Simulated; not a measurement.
# Ti4Ca2O8, r2SCAN: a self-consistent calculation at fixed positions

Program: an electronic-structure code (development build), plane waves with its own PAW datasets. The cell is disordered. It was generated, and needn't be a real material.

## Input

Lengths are in Å, energies in eV and positions fractional. Keys for the starting density, mixing and convergence are left out.

```yaml
crystal:
  lattice:
    - [5.671814, 0.388435, -0.517128]
    - [0.175525, 5.700828, 0.585211]
    - [0.250463, -0.034719, 4.934364]
  atoms:
    - { symbol: Ti, position: [0.382314, 0.593204, 0.207729] }
    - { symbol: Ti, position: [0.898115, 0.690405, 0.161357] }
    - { symbol: Ti, position: [0.922011, 0.189371, 0.275143] }
    - { symbol: Ti, position: [0.187925, 0.290548, 0.886683] }
    - { symbol: Ca, position: [0.560459, 0.211883, 0.592992] }
    - { symbol: Ca, position: [0.225341, 0.85437, 0.635631] }
    - { symbol: O, position: [0.828821, 0.895928, 0.639553] }
    - { symbol: O, position: [0.572441, 0.757495, 0.879333] }
    - { symbol: O, position: [0.732998, 0.469149, 0.842111] }
    - { symbol: O, position: [0.09387, 0.513193, 0.518863] }
    - { symbol: O, position: [0.573628, 0.303621, 0.030351] }
    - { symbol: O, position: [0.546894, 0.00526, 0.00866] }
    - { symbol: O, position: [0.838823, 0.622738, 0.594613] }
    - { symbol: O, position: [0.944182, 0.012485, 0.904789] }
kpoints:
  mp_grid: { grid: [3, 3, 4], shift: [0.5, 0.5, 0.0] }
magnetization:
  spin_polarized: false
scf:
  occupations: { method: fermi_dirac }
  lower_state_search: "off"
hamiltonian:
  pseudopotentials: { kind: paw }
  xc: r2scan
basis:
  ecutwfc: 500
```

## Result

- Free energy: -18191.0478 eV per cell, -1299.3606 eV per atom (its zero depends on the PAW datasets)
- Energy extrapolated to zero smearing: -18190.9144 eV per cell
- Valence electrons: 116
- k-points at the start of the run: 19
- Spin: not polarised

Electrons near each atom are the smooth valence density's integral over a sphere (radii in Å: Ti 1.40, Ca 1.40, O 0.95). The spheres may overlap, only waves up to 11 Å⁻¹ are summed, and the values aren't ionic charges.

| Atom | Electrons |
|---|---|
| Ti 1 | 10.94 |
| Ti 2 | 10.96 |
| Ti 3 | 10.94 |
| Ti 4 | 11.02 |
| Ca 5 | 8.93 |
| Ca 6 | 8.89 |
| O 7 | 5.68 |
| O 8 | 5.69 |
| O 9 | 5.67 |
| O 10 | 5.71 |
| O 11 | 5.72 |
| O 12 | 5.61 |
| O 13 | 5.69 |
| O 14 | 5.70 |

Long-wave Fourier components of the smooth valence density, as its integral over the cell times exp(-iG·r), in electrons:

| h k l | d, Å | Re | Im |
|---|---|---|---|
| 0 1 0 | 5.682 | -4.98 | 0.50 |
| 1 0 0 | 5.679 | 6.79 | 9.58 |
| 0 0 1 | 4.912 | 10.9 | 6.79 |
| 1 1 0 | 4.218 | -0.34 | 7.13 |
| 0 1 1 | 3.916 | 1.32 | 3.79 |
| 1 -1 0 | 3.841 | 3.62 | 1.21 |
| 1 0 -1 | 3.810 | -8.64 | 6.51 |
| 1 0 1 | 3.627 | -8.54 | -1.38 |
| 0 1 -1 | 3.544 | -0.15 | -12.7 |
| 1 1 1 | 3.262 | -0.55 | -14.9 |
| 1 -1 -1 | 3.187 | 0.79 | 3.37 |
| 1 1 -1 | 3.142 | -5.15 | 4.57 |
| 1 -1 1 | 2.887 | 21.0 | 9.01 |
| 0 2 0 | 2.841 | -9.39 | -7.01 |

This state isn't known to be the ground state.
